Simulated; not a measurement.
# Ba2P2Ag2, PBE: a self-consistent calculation at fixed positions

Program: an electronic-structure code (development build), plane waves with its own PAW datasets. The cell matches entry 7209317 of the Crystallography Open Database, at 1.000 times its volume per atom.

## Input

Lengths are in Å, energies in eV and positions fractional. Keys for the starting density, mixing and convergence are left out.

```yaml
crystal:
  lattice:
    - [2.247988, 3.893629, 0.0]
    - [-2.247988, 3.893629, 0.0]
    - [0.0, 0.0, 8.827952]
  atoms:
    - { symbol: Ba, position: [0.0, 0.0, 0.0] }
    - { symbol: Ba, position: [0.0, 0.0, 0.5] }
    - { symbol: P, position: [0.3333, 0.3334, 0.25] }
    - { symbol: P, position: [0.6666, 0.6667, 0.75] }
    - { symbol: Ag, position: [0.3333, 0.3334, 0.75] }
    - { symbol: Ag, position: [0.6666, 0.6667, 0.25] }
kpoints:
  mp_grid: { grid: [5, 5, 2], shift: [0.0, 0.0, 0.5] }
magnetization:
  spin_polarized: false
scf:
  occupations: { method: fermi_dirac }
  lower_state_search: "off"
hamiltonian:
  pseudopotentials: { kind: paw }
  xc: pbe
basis:
  ecutwfc: 420
```

## Result

- Free energy: -28596.1259 eV per cell, -4766.0210 eV per atom (its zero depends on the PAW datasets)
- Energy extrapolated to zero smearing: -28596.1196 eV per cell
- Valence electrons: 68
- k-points at the start of the run: 9
- Spin: not polarised

Electrons near each atom are the smooth valence density's integral over a sphere (radii in Å: Ba 1.40, P 1.39, Ag 1.40). The spheres may overlap, only waves up to 11 Å⁻¹ are summed, and the values aren't ionic charges.

| Atom | Electrons |
|---|---|
| Ba 1 | 7.38 |
| Ba 2 | 7.38 |
| P 3 | 4.46 |
| P 4 | 4.46 |
| Ag 5 | 18.14 |
| Ag 6 | 18.14 |

Long-wave Fourier components of the smooth valence density, as its integral over the cell times exp(-iG·r), in electrons:

| h k l | d, Å | Re | Im |
|---|---|---|---|
| 0 0 2 | 4.414 | -26.0 | 0.00 |
| 0 1 0 | 3.894 | -7.50 | 0.01 |
| 1 0 0 | 3.894 | -7.50 | -0.01 |
| 1 1 0 | 3.894 | -7.49 | 0.00 |
| 0 1 1 | 3.562 | 20.0 | -0.01 |
| 0 1 -1 | 3.562 | -20.0 | 0.01 |
| 1 0 1 | 3.562 | 20.0 | 0.01 |
| 1 0 -1 | 3.562 | -20.0 | -0.01 |
| 1 1 1 | 3.562 | -20.0 | 0.00 |
| 1 1 -1 | 3.562 | 20.0 | 0.00 |
| 0 1 2 | 2.920 | 20.6 | 0.00 |
| 0 1 -2 | 2.920 | 20.6 | 0.00 |
| 1 0 2 | 2.920 | 20.6 | 0.00 |
| 1 0 -2 | 2.920 | 20.6 | 0.00 |

This state isn't known to be the ground state.
